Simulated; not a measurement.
# BY2, r2SCANh: a self-consistent calculation at fixed positions

Program: an electronic-structure code (development build), plane waves with its own PAW datasets. The cell is a known structure type with other elements put in, at an estimated volume. It was generated, and needn't be a real material.

## Input

Lengths are in Å, energies in eV and positions fractional. Keys for the starting density, mixing and convergence are left out.

```yaml
crystal:
  lattice:
    - [1.798664, 3.115373, 0.0]
    - [-1.798664, 3.115373, 0.0]
    - [0.0, -2.076915, 5.94255]
  atoms:
    - { symbol: B, position: [0.0, 0.0, 0.0] }
    - { symbol: "Y", position: [0.25793, 0.25793, 0.77379] }
    - { symbol: "Y", position: [0.74207, 0.74207, 0.22621] }
kpoints:
  mp_grid: { grid: [4, 4, 2], shift: [0, 0, 0] }
magnetization:
  spin_polarized: false
scf:
  occupations: { method: fermi_dirac }
hamiltonian:
  pseudopotentials: { kind: paw }
  xc: r2scanh
basis:
  ecutwfc: 500
```

## Result

The hybrid ran on the mesh above. Its free energy and density were then corrected to a 6×6×3 mesh, by adding the change that an r2SCAN run showed between the two meshes.

- Free energy: -7875.2321 eV per cell, -2625.0774 eV per atom (its zero depends on the PAW datasets)
- Valence electrons: 25
- k-points at the start of the run: 14
- Spin: not polarised

Electrons near each atom are the smooth valence density's integral over a sphere (radii in Å: B 1.15, Y 1.40). The spheres may overlap, only waves up to 11 Å⁻¹ are summed, and the values aren't ionic charges.

| Atom | Electrons |
|---|---|
| B 1 | 2.93 |
| Y 2 | 9.02 |
| Y 3 | 9.02 |

Long-wave Fourier components of the smooth valence density, as its integral over the cell times exp(-iG·r), in electrons:

| h k l | d, Å | Re | Im |
|---|---|---|---|
| 0 0 1 | 5.943 | 5.35 | 0.00 |
| 0 1 0 | 3.069 | 1.12 | 0.00 |
| 1 1 -1 | 3.069 | 1.12 | 0.00 |
| 1 0 0 | 3.069 | 1.12 | 0.00 |
| 0 0 2 | 2.971 | -8.31 | 0.00 |
| 0 1 -1 | 2.941 | -8.76 | 0.00 |
| 1 1 0 | 2.941 | -8.77 | 0.00 |
| 1 0 -1 | 2.941 | -8.76 | 0.00 |
| 0 1 1 | 2.553 | 9.54 | 0.00 |
| 1 0 1 | 2.553 | 9.54 | 0.00 |
| 1 1 -2 | 2.553 | 9.54 | 0.00 |
| 0 1 -2 | 2.346 | -1.09 | 0.00 |
| 1 1 1 | 2.346 | -1.08 | 0.00 |
| 1 0 -2 | 2.346 | -1.09 | 0.00 |

This state isn't known to be the ground state.
